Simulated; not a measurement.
# Ag2Ce2, PBE +U: a self-consistent calculation at fixed positions

Program: an electronic-structure code (development build), plane waves with its own PAW datasets. The cell matches entry 1509184 of the Crystallography Open Database, at 1.041 times its volume per atom.

## Input

Lengths are in Å, energies in eV and positions fractional. Keys for the starting density, mixing and convergence are left out.

```yaml
crystal:
  lattice:
    - [3.78908572, 0.0, 3.86205019]
    - [0.0, 3.78908572, 0.0]
    - [3.78908572, 0.0, -3.86205019]
  atoms:
    - { symbol: Ag, position: [0.0, 0.0, 0.0] }
    - { symbol: Ag, position: [0.5, 0.0, 0.5] }
    - { symbol: Ce, position: [0.0, 0.5, 0.5] }
    - { symbol: Ce, position: [0.5, 0.5, 0.0] }
kpoints:
  mp_grid: { grid: [4, 5, 4], shift: [0.0, 0.5, 0.0] }
magnetization:
  spin_polarized: true
scf:
  occupations: { method: fermi_dirac, width: 0.0232 }
hamiltonian:
  pseudopotentials: { kind: paw }
  xc: pbe
  hubbard:
    projectors: all-electron-ortho-atomic
    sites: [{ species: Ce, l: f, u: 7.14, j: 0.49 }]
basis:
  ecutwfc: 420
```

## Result

- Free energy: -28331.7763 eV per cell, -7082.9441 eV per atom (its zero depends on the PAW datasets)
- Energy extrapolated to zero smearing: -28331.7731 eV per cell
- Valence electrons: 62
- k-points at the start of the run: 42 (the crystal's symmetry wasn't imposed)
- Spin: collinear
- Total spin moment of the cell: about 2.7 μB

Electrons near each atom are the smooth valence density's integral over a sphere (radii in Å: Ag 1.40, Ce 1.40). The spheres may overlap, only waves up to 11 Å⁻¹ are summed, and the values aren't ionic charges. The spin moments are the program's own, from other spheres that don't overlap.

| Atom | Electrons | Spin moment, μB |
|---|---|---|
| Ag 1 | 18.06 | 0.03 |
| Ag 2 | 18.06 | 0.03 |
| Ce 3 | 9.26 | 1.13 |
| Ce 4 | 9.26 | 1.13 |

Long-wave Fourier components of the smooth valence density, as its integral over the cell times exp(-iG·r), in electrons:

| h k l | d, Å | Re | Im |
|---|---|---|---|
| 1 0 -1 | 3.862 | 16.6 | 0.00 |
| 0 1 0 | 3.789 | 16.6 | 0.00 |
| 1 0 1 | 3.789 | 16.6 | 0.00 |
| 0 0 2 | 2.705 | 30.7 | 0.00 |
| 1 1 -1 | 2.705 | 30.7 | 0.00 |
| 1 -1 -1 | 2.705 | 30.7 | 0.00 |
| 2 0 0 | 2.705 | 30.7 | 0.00 |
| 1 1 1 | 2.679 | 30.3 | 0.00 |
| 1 -1 1 | 2.679 | 30.3 | 0.00 |
| 0 1 2 | 2.201 | 14.1 | 0.00 |
| 0 1 -2 | 2.201 | 14.2 | 0.00 |
| 2 1 0 | 2.201 | 14.1 | 0.00 |
| 2 -1 0 | 2.201 | 14.1 | 0.00 |
| 2 0 -2 | 1.931 | 18.5 | 0.00 |

This state isn't known to be the ground state. An open f shell has many self-consistent states, and a run often ends in a higher one.
